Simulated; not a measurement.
# C4O8, a composed functional: a self-consistent calculation at fixed positions

Program: an electronic-structure code (development build), plane waves with its own PAW datasets. The cell is strained, with displaced atoms. It was generated, and needn't be a real material.

## Input

Lengths are in Å, energies in eV and positions fractional. Keys for the starting density, mixing and convergence are left out.

```yaml
crystal:
  lattice:
    - [5.68558839, -0.04793775, 0.04133095]
    - [-0.04793775, 5.68495514, 0.0070132]
    - [0.04133095, 0.0070132, 5.71169843]
  atoms:
    - { symbol: C, position: [0.99672747, 0.99926734, 0.99170751] }
    - { symbol: C, position: [0.49785166, 0.02663514, 0.49531517] }
    - { symbol: C, position: [0.49151509, 0.50935383, 0.98916546] }
    - { symbol: C, position: [0.98827228, 0.5021757, 0.4920658] }
    - { symbol: O, position: [0.10055273, 0.10743251, 0.10517699] }
    - { symbol: O, position: [0.38851936, 0.90144332, 0.58398045] }
    - { symbol: O, position: [0.58692029, 0.36983595, 0.88793834] }
    - { symbol: O, position: [0.87408711, 0.60181841, 0.39711112] }
    - { symbol: O, position: [0.90539839, 0.88875493, 0.88041149] }
    - { symbol: O, position: [0.60575385, 0.10269551, 0.3873482] }
    - { symbol: O, position: [0.39591152, 0.61627365, 0.13019334] }
    - { symbol: O, position: [0.10765651, 0.38643097, 0.59695718] }
kpoints:
  mp_grid: { grid: [3, 3, 3], shift: [0.5, 0.5, 0.5] }
magnetization:
  spin_polarized: false
scf:
  occupations: { method: fermi_dirac }
  lower_state_search: "off"
hamiltonian:
  pseudopotentials: { kind: paw }
  xc: { exchange: slater, correlation: pbe }
basis:
  ecutwfc: 420
```

## Result

- Free energy: -5315.7503 eV per cell, -442.9792 eV per atom (its zero depends on the PAW datasets)
- Energy extrapolated to zero smearing: -5315.7503 eV per cell
- Valence electrons: 64
- k-points at the start of the run: 14
- Spin: not polarised

Electrons near each atom are the smooth valence density's integral over a sphere (radii in Å: C 1.06, O 0.95). The spheres may overlap, only waves up to 11 Å⁻¹ are summed, and the values aren't ionic charges.

| Atom | Electrons |
|---|---|
| C 1 | 7.30 |
| C 2 | 7.84 |
| C 3 | 6.30 |
| C 4 | 6.98 |
| O 5 | 6.19 |
| O 6 | 6.24 |
| O 7 | 6.05 |
| O 8 | 6.27 |
| O 9 | 6.28 |
| O 10 | 6.46 |
| O 11 | 6.00 |
| O 12 | 6.06 |

Long-wave Fourier components of the smooth valence density, as its integral over the cell times exp(-iG·r), in electrons:

| h k l | d, Å | Re | Im |
|---|---|---|---|
| 0 0 1 | 5.711 | -1.61 | -0.91 |
| 1 0 0 | 5.684 | -0.45 | -0.35 |
| 0 1 0 | 5.684 | 0.99 | -0.96 |
| 1 0 1 | 4.059 | 0.64 | 0.75 |
| 1 -1 0 | 4.054 | 0.34 | -0.97 |
| 0 1 1 | 4.034 | 1.40 | 0.45 |
| 0 1 -1 | 4.024 | -0.34 | -0.45 |
| 1 0 -1 | 4.000 | 0.64 | -1.61 |
| 1 1 0 | 3.986 | -0.01 | 0.19 |
| 1 -1 1 | 3.319 | 27.7 | 1.82 |
| 1 -1 -1 | 3.293 | 24.5 | -0.84 |
| 1 1 1 | 3.287 | 24.7 | 1.84 |
| 1 1 -1 | 3.250 | 28.5 | 1.12 |
| 0 0 2 | 2.856 | 15.0 | 1.46 |

This state isn't known to be the ground state.
